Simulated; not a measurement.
# V6Pt2, revPBE: a self-consistent calculation at fixed positions

Program: an electronic-structure code (development build), plane waves with its own PAW datasets. The cell is a crystal's, with a point defect. It was generated, and needn't be a real material.

## Input

Lengths are in Å, energies in eV and positions fractional. Keys for the starting density, mixing and convergence are left out.

```yaml
crystal:
  lattice:
    - [4.858887, -0.047263, 0.121897]
    - [-0.047263, 4.892041, 0.027958]
    - [0.121897, 0.027958, 4.881673]
  atoms:
    - { symbol: V, position: [0.267603, 0.054735, 0.49481] }
    - { symbol: V, position: [0.522531, 0.754129, 0.981643] }
    - { symbol: V, position: [0.754993, 0.024078, 0.521222] }
    - { symbol: V, position: [0.488791, 0.262213, 0.997182] }
    - { symbol: Pt, position: [0.055683, 0.507334, 0.750998] }
    - { symbol: V, position: [0.017454, 0.5115, 0.264069] }
    - { symbol: Pt, position: [0.988149, 0.988664, 0.988661] }
    - { symbol: V, position: [0.491678, 0.489511, 0.487028] }
kpoints:
  mp_grid: { grid: [4, 4, 4], shift: [0.5, 0.0, 0.0] }
magnetization:
  spin_polarized: false
scf:
  occupations: { method: gaussian, width: 0.0426 }
  lower_state_search: "off"
hamiltonian:
  pseudopotentials: { kind: paw }
  xc: revpbe
basis:
  ecutwfc: 420
```

## Result

- Free energy: -42560.4314 eV per cell, -5320.0539 eV per atom (its zero depends on the PAW datasets)
- Energy extrapolated to zero smearing: -42560.4280 eV per cell
- Valence electrons: 114
- k-points at the start of the run: 32
- Spin: not polarised

Electrons near each atom are the smooth valence density's integral over a sphere (radii in Å: V 1.40, Pt 1.40). The spheres may overlap, only waves up to 11 Å⁻¹ are summed, and the values aren't ionic charges.

| Atom | Electrons |
|---|---|
| V 1 | 12.47 |
| V 2 | 12.37 |
| V 3 | 12.36 |
| V 4 | 12.38 |
| Pt 5 | 17.28 |
| V 6 | 12.42 |
| Pt 7 | 17.21 |
| V 8 | 12.58 |

Long-wave Fourier components of the smooth valence density, as its integral over the cell times exp(-iG·r), in electrons:

| h k l | d, Å | Re | Im |
|---|---|---|---|
| 0 1 0 | 4.891 | -1.25 | -3.49 |
| 0 0 1 | 4.877 | 3.03 | 6.59 |
| 1 0 0 | 4.854 | 5.97 | -4.86 |
| 1 0 1 | 3.530 | 4.61 | 5.08 |
| 1 -1 0 | 3.480 | 4.04 | 4.14 |
| 0 1 1 | 3.475 | 3.07 | 5.46 |
| 0 1 -1 | 3.433 | 4.69 | 6.35 |
| 1 1 0 | 3.412 | -2.91 | 10.1 |
| 1 0 -1 | 3.357 | 1.63 | -0.66 |
| 1 -1 1 | 2.870 | -0.73 | -1.84 |
| 1 1 1 | 2.855 | 0.66 | -1.48 |
| 1 -1 -1 | 2.797 | 8.85 | 1.86 |
| 1 1 -1 | 2.740 | 6.47 | 1.27 |
| 0 2 0 | 2.446 | 29.3 | -4.76 |

This state isn't known to be the ground state.
